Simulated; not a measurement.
# Pb2Ti2O6, r2SCAN: a self-consistent calculation at fixed positions

Program: an electronic-structure code (development build), plane waves with its own PAW datasets. The cell matches entry 9011193 of the Crystallography Open Database, at 1.031 times its volume per atom.

## Input

Lengths are in Å, energies in eV and positions fractional. Keys for the starting density, mixing and convergence are left out.

```yaml
crystal:
  lattice:
    - [4.01104897, 0.0, 0.0]
    - [0.0, 4.01104897, 0.0]
    - [0.0, 0.0, 8.02209795]
  atoms:
    - { symbol: Pb, position: [0.0, 0.0, 0.0] }
    - { symbol: Pb, position: [0.0, 0.0, 0.5] }
    - { symbol: Ti, position: [0.5, 0.5, 0.25], spin: 1.0 }
    - { symbol: Ti, position: [0.5, 0.5, 0.75], spin: 1.0 }
    - { symbol: O, position: [0.5, 0.5, 0.0] }
    - { symbol: O, position: [0.5, 0.5, 0.5] }
    - { symbol: O, position: [0.5, 0.0, 0.25] }
    - { symbol: O, position: [0.5, 0.0, 0.75] }
    - { symbol: O, position: [0.0, 0.5, 0.25] }
    - { symbol: O, position: [0.0, 0.5, 0.75] }
kpoints:
  mp_grid: { grid: [5, 5, 3], shift: [0.5, 0.5, 0.5] }
magnetization:
  spin_polarized: true
scf:
  occupations: { method: fermi_dirac }
hamiltonian:
  pseudopotentials: { kind: paw }
  xc: r2scan
total_charge: -1
basis:
  ecutwfc: 500
```

## Result

- Free energy: -32259.1704 eV per cell, -3225.9170 eV per atom (its zero depends on the PAW datasets)
- Energy extrapolated to zero smearing: -32259.1357 eV per cell
- Valence electrons: 89
- k-points at the start of the run: 12
- Spin: collinear
- Total spin moment of the cell: about 0.8 μB

Electrons near each atom are the smooth valence density's integral over a sphere (radii in Å: Pb 1.40, Ti 1.40, O 0.95). The spheres may overlap, only waves up to 11 Å⁻¹ are summed, and the values aren't ionic charges. The spin moments are the program's own, from other spheres that don't overlap.

| Atom | Electrons | Spin moment, μB |
|---|---|---|
| Pb 1 | 11.80 | 0.00 |
| Pb 2 | 11.80 | 0.00 |
| Ti 3 | 11.72 | 0.32 |
| Ti 4 | 11.72 | 0.32 |
| O 5 | 5.73 | -0.01 |
| O 6 | 5.73 | -0.01 |
| O 7 | 5.73 | -0.01 |
| O 8 | 5.73 | -0.01 |
| O 9 | 5.73 | -0.01 |
| O 10 | 5.73 | -0.01 |

Long-wave Fourier components of the smooth valence density, as its integral over the cell times exp(-iG·r), in electrons:

| h k l | d, Å | Re | Im |
|---|---|---|---|
| 0 0 2 | 4.011 | -8.92 | 0.00 |
| 0 1 0 | 4.011 | -8.92 | 0.00 |
| 1 0 0 | 4.011 | -8.92 | 0.00 |
| 0 1 2 | 2.836 | 19.0 | 0.00 |
| 0 1 -2 | 2.836 | 19.0 | 0.00 |
| 1 0 2 | 2.836 | 19.0 | 0.00 |
| 1 0 -2 | 2.836 | 19.0 | 0.00 |
| 1 1 0 | 2.836 | 19.0 | 0.00 |
| 1 -1 0 | 2.836 | 19.0 | 0.00 |
| 1 1 2 | 2.316 | 21.5 | 0.00 |
| 1 1 -2 | 2.316 | 21.5 | 0.00 |
| 1 -1 2 | 2.316 | 21.5 | 0.00 |
| 1 -1 -2 | 2.316 | 21.5 | 0.00 |
| 0 0 4 | 2.006 | 36.6 | 0.00 |

This state isn't known to be the ground state.
